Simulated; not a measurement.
# OsF6CsCl, r2SCAN: a self-consistent calculation at fixed positions

Program: an electronic-structure code (development build), plane waves with its own PAW datasets. The cell is a crystal's, with a point defect. It was generated, and needn't be a real material.

## Input

Lengths are in Å, energies in eV and positions fractional. Keys for the starting density, mixing and convergence are left out.

```yaml
crystal:
  lattice:
    - [5.251128, 0.132076, -0.017164]
    - [-0.525283, 5.21783, 0.027303]
    - [-0.691895, -0.739277, 5.253908]
  atoms:
    - { symbol: Os, position: [0.010782, 0.995078, 0.994209] }
    - { symbol: F, position: [0.735966, 0.770686, 0.11894] }
    - { symbol: F, position: [0.097745, 0.728055, 0.770653] }
    - { symbol: F, position: [0.768087, 0.092801, 0.728427] }
    - { symbol: F, position: [0.29938, 0.202471, 0.879803] }
    - { symbol: F, position: [0.945352, 0.311452, 0.208031] }
    - { symbol: F, position: [0.211851, 0.913547, 0.257756] }
    - { symbol: Cs, position: [0.524113, 0.519616, 0.523234] }
    - { symbol: Cl, position: [0.062289, 0.963483, 0.557695] }
kpoints:
  mp_grid: { grid: [4, 4, 4], shift: [0.0, 0.0, 0.5] }
magnetization:
  spin_polarized: false
scf:
  occupations: { method: fermi_dirac }
  lower_state_search: "off"
hamiltonian:
  pseudopotentials: { kind: paw }
  xc: r2scan
total_charge: 2
basis:
  ecutwfc: 500
```

## Result

- Free energy: -23027.4768 eV per cell, -2558.6085 eV per atom (its zero depends on the PAW datasets)
- Energy extrapolated to zero smearing: -23027.4087 eV per cell
- Valence electrons: 72
- k-points at the start of the run: 32
- Spin: not polarised

Electrons near each atom are the smooth valence density's integral over a sphere (radii in Å: Os 1.40, F 0.96, Cs 1.40, Cl 1.28). The spheres may overlap, only waves up to 11 Å⁻¹ are summed, and the values aren't ionic charges.

| Atom | Electrons |
|---|---|
| Os 1 | 15.55 |
| F 2 | 6.58 |
| F 3 | 6.76 |
| F 4 | 6.67 |
| F 5 | 6.61 |
| F 6 | 6.59 |
| F 7 | 6.81 |
| Cs 8 | 6.62 |
| Cl 9 | 6.34 |

Long-wave Fourier components of the smooth valence density, as its integral over the cell times exp(-iG·r), in electrons:

| h k l | d, Å | Re | Im |
|---|---|---|---|
| 0 0 1 | 5.255 | 12.4 | 3.29 |
| 0 1 0 | 5.184 | 21.8 | 2.59 |
| 1 0 0 | 5.181 | 22.2 | -2.86 |
| 1 0 -1 | 3.993 | 9.51 | 1.07 |
| 0 1 -1 | 3.959 | 8.88 | -4.62 |
| 1 -1 0 | 3.848 | 16.9 | -5.91 |
| 1 1 0 | 3.506 | 16.0 | -2.11 |
| 0 1 1 | 3.470 | 13.0 | 1.85 |
| 1 0 1 | 3.446 | 12.6 | -1.21 |
| 1 1 -1 | 3.208 | 12.0 | -4.35 |
| 1 -1 -1 | 3.122 | 7.79 | -0.57 |
| 1 -1 1 | 3.088 | 11.0 | 0.03 |
| 1 1 1 | 2.692 | -20.8 | 3.56 |
| 0 0 2 | 2.627 | -6.47 | -3.95 |

This state isn't known to be the ground state.
